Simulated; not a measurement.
# Cd8As8, r2SCAN: a self-consistent calculation at fixed positions

Program: an electronic-structure code (development build), plane waves with its own PAW datasets. The cell is a known structure type with other elements put in, then strained and with its atoms displaced. It was generated, and needn't be a real material.

## Input

Lengths are in Å, energies in eV and positions fractional. Keys for the starting density, mixing and convergence are left out.

```yaml
crystal:
  lattice:
    - [6.307238, -0.128962, 0.123816]
    - [-0.164476, 7.641802, -0.100581]
    - [0.163136, -0.103908, 7.634356]
  atoms:
    - { symbol: Cd, position: [0.472906, 0.097012, 0.877941] }
    - { symbol: Cd, position: [0.030978, 0.897401, 0.377177] }
    - { symbol: Cd, position: [0.931328, 0.367563, 0.132209] }
    - { symbol: Cd, position: [0.545744, 0.626901, 0.637016] }
    - { symbol: Cd, position: [0.537103, 0.883847, 0.123187] }
    - { symbol: Cd, position: [0.945653, 0.116677, 0.64812] }
    - { symbol: Cd, position: [0.029356, 0.627334, 0.869196] }
    - { symbol: Cd, position: [0.461727, 0.377589, 0.375135] }
    - { symbol: As, position: [0.148822, 0.078624, 0.095773] }
    - { symbol: As, position: [0.353104, 0.91864, 0.596826] }
    - { symbol: As, position: [0.636398, 0.421983, 0.891051] }
    - { symbol: As, position: [0.865853, 0.579362, 0.388233] }
    - { symbol: As, position: [0.859922, 0.92656, 0.889913] }
    - { symbol: As, position: [0.647628, 0.077202, 0.391726] }
    - { symbol: As, position: [0.366921, 0.572109, 0.118928] }
    - { symbol: As, position: [0.140251, 0.430494, 0.611025] }
kpoints:
  mp_grid: { grid: [3, 3, 3], shift: [0.5, 0.5, 0.0] }
magnetization:
  spin_polarized: false
scf:
  occupations: { method: cold, width: 0.0167 }
  lower_state_search: "off"
hamiltonian:
  pseudopotentials: { kind: paw }
  xc: r2scan
basis:
  ecutwfc: 500
```

## Result

- Free energy: -105062.3784 eV per cell, -6566.3986 eV per atom (its zero depends on the PAW datasets)
- Energy extrapolated to zero smearing: -105062.3784 eV per cell
- Valence electrons: 280
- k-points at the start of the run: 14
- Spin: not polarised

Electrons near each atom are the smooth valence density's integral over a sphere (radii in Å: Cd 1.40, As 1.40). The spheres may overlap, only waves up to 11 Å⁻¹ are summed, and the values aren't ionic charges.

| Atom | Electrons |
|---|---|
| Cd 1 | 18.90 |
| Cd 2 | 18.83 |
| Cd 3 | 18.79 |
| Cd 4 | 18.79 |
| Cd 5 | 18.89 |
| Cd 6 | 18.88 |
| Cd 7 | 18.79 |
| Cd 8 | 18.81 |
| As 9 | 14.07 |
| As 10 | 14.06 |
| As 11 | 14.06 |
| As 12 | 14.05 |
| As 13 | 14.20 |
| As 14 | 14.08 |
| As 15 | 14.03 |
| As 16 | 14.04 |

Long-wave Fourier components of the smooth valence density, as its integral over the cell times exp(-iG·r), in electrons:

| h k l | d, Å | Re | Im |
|---|---|---|---|
| 0 1 0 | 7.635 | 5.45 | 0.67 |
| 0 0 1 | 7.628 | 1.80 | 2.18 |
| 1 0 0 | 6.299 | -1.30 | 8.09 |
| 0 1 -1 | 5.466 | 7.19 | -2.98 |
| 0 1 1 | 5.329 | -1.37 | 0.19 |
| 1 -1 0 | 4.960 | -2.11 | 0.69 |
| 1 0 1 | 4.956 | -2.98 | 5.24 |
| 1 0 -1 | 4.764 | -0.98 | -0.46 |
| 1 1 0 | 4.764 | 4.23 | -1.51 |
| 1 -1 1 | 4.253 | -23.6 | -1.23 |
| 1 -1 -1 | 4.069 | -18.1 | -1.05 |
| 1 1 1 | 4.067 | -20.7 | -5.35 |
| 1 1 -1 | 4.014 | -18.4 | -3.75 |
| 0 2 0 | 3.817 | 64.2 | -0.17 |

This state isn't known to be the ground state.
